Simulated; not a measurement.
# O7Re2Bi2, a composed functional +U: a self-consistent calculation at fixed positions

Program: an electronic-structure code (development build), plane waves with its own PAW datasets. The cell is a crystal's, with a point defect. It was generated, and needn't be a real material.

## Input

Lengths are in Å, energies in eV and positions fractional. Keys for the starting density, mixing and convergence are left out.

```yaml
crystal:
  lattice:
    - [3.746169, -0.00934, 0.031525]
    - [1.891227, -7.315308, 0.025656]
    - [-0.045444, 0.007342, -5.392249]
  atoms:
    - { symbol: O, position: [0.179851, 0.632439, 0.503302] }
    - { symbol: O, position: [0.78789, 0.382254, 0.016395] }
    - { symbol: O, position: [0.810915, 0.379314, 0.490947] }
    - { symbol: O, position: [0.192766, 0.612589, 0.99104] }
    - { symbol: Re, position: [0.077236, 0.838105, 0.748362] }
    - { symbol: Re, position: [0.906277, 0.174106, 0.245271] }
    - { symbol: Bi, position: [0.32196, 0.372647, 0.748543] }
    - { symbol: Bi, position: [0.681755, 0.634701, 0.252041] }
    - { symbol: O, position: [0.601813, 0.814329, 0.757045] }
    - { symbol: O, position: [0.000317, 0.007775, 0.017462] }
    - { symbol: O, position: [0.988738, 0.00032, 0.50235] }
kpoints:
  mp_grid: { grid: [5, 3, 4], shift: [0.5, 0.5, 0.0] }
magnetization:
  spin_polarized: false
scf:
  occupations: { method: fermi_dirac }
  lower_state_search: "off"
hamiltonian:
  pseudopotentials: { kind: paw }
  xc: { exchange: r2scan, correlation: pbesol }
  hubbard:
    projectors: atomic
    sites:
      - { species: Re, l: d, u_eff: 2.98 }
      - { species: O, l: p, u_eff: 1.78 }
basis:
  ecutwfc: 500
```

## Result

- Free energy: -50615.3453 eV per cell, -4601.3950 eV per atom (its zero depends on the PAW datasets)
- Energy extrapolated to zero smearing: -50615.3156 eV per cell
- Valence electrons: 102
- k-points at the start of the run: 31
- Spin: not polarised

Electrons near each atom are the smooth valence density's integral over a sphere (radii in Å: O 0.95, Re 1.40, Bi 1.40). The spheres may overlap, only waves up to 11 Å⁻¹ are summed, and the values aren't ionic charges.

| Atom | Electrons |
|---|---|
| O 1 | 5.84 |
| O 2 | 5.86 |
| O 3 | 5.84 |
| O 4 | 5.82 |
| Re 5 | 14.88 |
| Re 6 | 14.54 |
| Bi 7 | 12.68 |
| Bi 8 | 12.67 |
| O 9 | 5.90 |
| O 10 | 5.97 |
| O 11 | 5.92 |

Eigenvalues of the Hubbard occupation matrices (for one spin):

- O 1 2p: 0.93 0.93 0.94
- O 2 2p: 0.93 0.93 0.94
- O 3 2p: 0.93 0.93 0.94
- O 4 2p: 0.92 0.94 0.94
- Re 5 5d: 0.60 0.62 0.64 0.69 0.74
- Re 6 5d: 0.40 0.61 0.62 0.78 0.86
- O 9 2p: 0.90 0.92 0.93
- O 10 2p: 0.90 0.91 0.93
- O 11 2p: 0.89 0.91 0.92

Long-wave Fourier components of the smooth valence density, as its integral over the cell times exp(-iG·r), in electrons:

| h k l | d, Å | Re | Im |
|---|---|---|---|
| 0 1 0 | 7.311 | -7.61 | 5.02 |
| 0 0 1 | 5.392 | 0.18 | 4.44 |
| 0 1 -1 | 4.345 | 8.83 | -3.05 |
| 0 1 1 | 4.334 | -9.41 | 1.32 |
| 0 2 0 | 3.655 | -3.97 | 3.73 |
| 1 1 0 | 3.633 | 22.9 | -1.59 |
| 1 0 0 | 3.624 | 21.2 | 4.45 |
| 1 1 -1 | 3.037 | 21.8 | 3.64 |
| 1 0 -1 | 3.030 | -21.9 | 3.82 |
| 0 2 -1 | 3.029 | 33.1 | 1.20 |
| 0 2 1 | 3.022 | -31.1 | -2.13 |
| 1 1 1 | 2.989 | -20.8 | -4.51 |
| 1 0 1 | 2.986 | 19.6 | -3.73 |
| 1 2 0 | 2.977 | 7.33 | -5.76 |

This state isn't known to be the ground state.
